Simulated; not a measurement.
# Rb2Sb4, r2SCAN: a self-consistent calculation at fixed positions

Program: an electronic-structure code (development build), plane waves with its own PAW datasets. The cell is a known structure type with other elements put in, then strained and with its atoms displaced. It was generated, and needn't be a real material.

## Input

Lengths are in Å, energies in eV and positions fractional. Keys for the starting density, mixing and convergence are left out.

```yaml
crystal:
  lattice:
    - [6.650672, -0.066378, -0.018606]
    - [-0.074399, 7.495628, 0.018754]
    - [-0.010199, 0.009172, 3.679431]
  atoms:
    - { symbol: Rb, position: [0.010088, 0.002283, 0.998331] }
    - { symbol: Rb, position: [0.492706, 0.515409, 0.485543] }
    - { symbol: Sb, position: [0.194633, 0.365138, 0.019889] }
    - { symbol: Sb, position: [0.791803, 0.632189, 0.002478] }
    - { symbol: Sb, position: [0.704141, 0.159321, 0.53298] }
    - { symbol: Sb, position: [0.338367, 0.87079, 0.48196] }
kpoints:
  mp_grid: { grid: [3, 3, 5], shift: [0.5, 0.5, 0.5] }
magnetization:
  spin_polarized: false
scf:
  occupations: { method: fermi_dirac, width: 0.0637 }
  lower_state_search: "off"
hamiltonian:
  pseudopotentials: { kind: paw }
  xc: r2scan
basis:
  ecutwfc: 500
```

## Result

- Free energy: -32544.9209 eV per cell, -5424.1535 eV per atom (its zero depends on the PAW datasets)
- Energy extrapolated to zero smearing: -32544.8920 eV per cell
- Valence electrons: 78
- k-points at the start of the run: 23
- Spin: not polarised

Electrons near each atom are the smooth valence density's integral over a sphere (radii in Å: Rb 1.40, Sb 1.40). The spheres may overlap, only waves up to 11 Å⁻¹ are summed, and the values aren't ionic charges.

| Atom | Electrons |
|---|---|
| Rb 1 | 7.70 |
| Rb 2 | 7.81 |
| Sb 3 | 13.03 |
| Sb 4 | 13.03 |
| Sb 5 | 13.00 |
| Sb 6 | 13.02 |

Long-wave Fourier components of the smooth valence density, as its integral over the cell times exp(-iG·r), in electrons:

| h k l | d, Å | Re | Im |
|---|---|---|---|
| 0 1 0 | 7.494 | -1.46 | -1.10 |
| 1 0 0 | 6.650 | -2.80 | 0.96 |
| 1 -1 0 | 5.024 | 1.79 | 1.93 |
| 1 1 0 | 4.926 | 1.92 | -4.46 |
| 0 2 0 | 3.747 | 3.27 | -0.25 |
| 0 0 1 | 3.679 | 0.22 | -0.90 |
| 2 0 0 | 3.325 | -18.7 | 1.84 |
| 0 1 1 | 3.309 | -13.4 | 2.08 |
| 0 1 -1 | 3.296 | -16.7 | -1.23 |
| 1 -2 0 | 3.293 | -33.5 | -2.53 |
| 1 2 0 | 3.237 | 34.7 | -4.60 |
| 1 0 -1 | 3.227 | 25.8 | -0.66 |
| 1 0 1 | 3.212 | 18.3 | -0.63 |
| 2 -1 0 | 3.062 | 20.6 | -0.44 |

This state isn't known to be the ground state.
